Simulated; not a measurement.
# Hg2Cs4Se4, PBE: a self-consistent calculation at fixed positions

Program: an electronic-structure code (development build), plane waves with its own PAW datasets. The cell is strained, with displaced atoms. It was generated, and needn't be a real material.

## Input

Lengths are in Å, energies in eV and positions fractional. Keys for the starting density, mixing and convergence are left out.

```yaml
crystal:
  lattice:
    - [8.248092, -0.11421, -0.083289]
    - [-0.144145, 9.882379, 0.105293]
    - [-0.047941, 0.04802, 4.624023]
  atoms:
    - { symbol: Hg, position: [0.506509, 0.498238, 0.996054] }
    - { symbol: Hg, position: [0.000689, 0.987806, 0.994752] }
    - { symbol: Cs, position: [0.384177, 0.827327, 0.50945] }
    - { symbol: Cs, position: [0.618279, 0.170638, 0.484474] }
    - { symbol: Cs, position: [0.898321, 0.671525, 0.514067] }
    - { symbol: Cs, position: [0.113525, 0.330101, 0.479971] }
    - { symbol: Se, position: [0.223843, 0.588172, 0.995557] }
    - { symbol: Se, position: [0.770316, 0.410335, 0.980239] }
    - { symbol: Se, position: [0.741272, 0.907021, 0.979796] }
    - { symbol: Se, position: [0.270399, 0.098648, 0.985758] }
kpoints:
  mp_grid: { grid: [3, 2, 4], shift: [0.5, 0.0, 0.0] }
magnetization:
  spin_polarized: false
scf:
  occupations: { method: fermi_dirac }
  lower_state_search: "off"
hamiltonian:
  pseudopotentials: { kind: paw }
  xc: pbe
basis:
  ecutwfc: 420
```

## Result

- Free energy: -72194.4909 eV per cell, -7219.4491 eV per atom (its zero depends on the PAW datasets)
- Energy extrapolated to zero smearing: -72194.4909 eV per cell
- Valence electrons: 140
- k-points at the start of the run: 14
- Spin: not polarised

Electrons near each atom are the smooth valence density's integral over a sphere (radii in Å: Hg 1.40, Cs 1.40, Se 1.40). The spheres may overlap, only waves up to 11 Å⁻¹ are summed, and the values aren't ionic charges.

| Atom | Electrons |
|---|---|
| Hg 1 | 18.67 |
| Hg 2 | 18.79 |
| Cs 3 | 6.70 |
| Cs 4 | 6.70 |
| Cs 5 | 6.71 |
| Cs 6 | 6.70 |
| Se 7 | 15.01 |
| Se 8 | 15.09 |
| Se 9 | 15.21 |
| Se 10 | 15.04 |

Long-wave Fourier components of the smooth valence density, as its integral over the cell times exp(-iG·r), in electrons:

| h k l | d, Å | Re | Im |
|---|---|---|---|
| 0 1 0 | 9.878 | -0.87 | 0.75 |
| 1 0 0 | 8.244 | 2.25 | 0.47 |
| 1 -1 0 | 6.419 | 20.3 | -2.80 |
| 1 1 0 | 6.244 | 19.1 | 2.56 |
| 0 2 0 | 4.939 | 42.3 | 2.59 |
| 0 0 1 | 4.623 | 64.4 | 5.48 |
| 1 -2 0 | 4.290 | 37.6 | -1.00 |
| 0 1 1 | 4.220 | -1.88 | 1.25 |
| 1 2 0 | 4.185 | -36.4 | 3.80 |
| 0 1 -1 | 4.154 | 0.52 | -0.30 |
| 2 0 0 | 4.122 | -17.1 | -0.60 |
| 1 0 -1 | 4.067 | 2.89 | 0.60 |
| 1 0 1 | 3.998 | -0.82 | 0.93 |
| 2 -1 0 | 3.843 | 8.89 | 1.29 |

This state isn't known to be the ground state.
